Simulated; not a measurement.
# Tl2CdGeSe4, a composed functional: a self-consistent calculation at fixed positions

Program: an electronic-structure code (development build), plane waves with its own PAW datasets. The cell is a slab in vacuum. It was generated, and needn't be a real material.

## Input

Lengths are in Å, energies in eV and positions fractional. Keys for the starting density, mixing and convergence are left out.

```yaml
crystal:
  lattice:
    - [6.756607, 0.0, 0.0]
    - [-1.754775, -6.513073, 0.0]
    - [0.0, 0.0, 20.4254801]
  atoms:
    - { symbol: Tl, position: [0.199492, 0.808109, 0.56308778] }
    - { symbol: Tl, position: [0.402039, 0.594428, 0.43254624] }
    - { symbol: Cd, position: [0.688963, 0.290246, 0.56674063] }
    - { symbol: Ge, position: [0.901558, 0.111602, 0.42740643] }
    - { symbol: Se, position: [0.287842, 0.08768, 0.41614689] }
    - { symbol: Se, position: [0.887547, 0.481646, 0.44450779] }
    - { symbol: Se, position: [0.31029, 0.340237, 0.58385311] }
    - { symbol: Se, position: [0.742728, 0.91482, 0.53397784] }
kpoints:
  mp_grid: { grid: [3, 3, 1], shift: [0.5, 0.0, 0.0] }
magnetization:
  spin_polarized: false
scf:
  occupations: { method: fermi_dirac }
  lower_state_search: "off"
hamiltonian:
  pseudopotentials: { kind: paw }
  xc: { exchange: rpbe, correlation: vwn5 }
efield:
  axis: 3
  dipole_correction: true
basis:
  ecutwfc: 420
```

## Result

- Free energy: -57824.8010 eV per cell, -7228.1001 eV per atom (its zero depends on the PAW datasets)
- Energy extrapolated to zero smearing: -57824.6742 eV per cell
- Valence electrons: 124
- k-points at the start of the run: 5
- Spin: not polarised

Electrons near each atom are the smooth valence density's integral over a sphere (radii in Å: Tl 1.40, Cd 1.40, Ge 1.40, Se 1.40). The spheres may overlap, only waves up to 11 Å⁻¹ are summed, and the values aren't ionic charges.

| Atom | Electrons |
|---|---|
| Tl 1 | 11.13 |
| Tl 2 | 11.14 |
| Cd 3 | 18.57 |
| Ge 4 | 12.57 |
| Se 5 | 14.80 |
| Se 6 | 14.91 |
| Se 7 | 14.81 |
| Se 8 | 14.93 |

Long-wave Fourier components of the smooth valence density, as its integral over the cell times exp(-iG·r), in electrons:

| h k l | d, Å | Re | Im |
|---|---|---|---|
| 0 0 1 | 20.425 | -112 | -0.44 |
| 0 0 2 | 10.213 | 78.6 | 0.33 |
| 0 0 3 | 6.809 | -34.5 | 0.64 |
| 1 0 0 | 6.524 | -0.54 | 3.31 |
| 0 1 0 | 6.513 | 2.54 | -23.4 |
| 1 0 1 | 6.215 | -2.39 | -12.6 |
| 1 0 -1 | 6.215 | 2.14 | 1.74 |
| 0 1 1 | 6.205 | -0.11 | 16.3 |
| 0 1 -1 | 6.205 | -4.73 | 23.0 |
| 1 0 2 | 5.498 | 6.07 | 23.6 |
| 1 0 -2 | 5.498 | -2.53 | -2.09 |
| 0 1 2 | 5.491 | -1.57 | -5.15 |
| 0 1 -2 | 5.491 | 5.85 | -14.0 |
| 1 -1 0 | 5.359 | -2.00 | -1.64 |

This state isn't known to be the ground state.
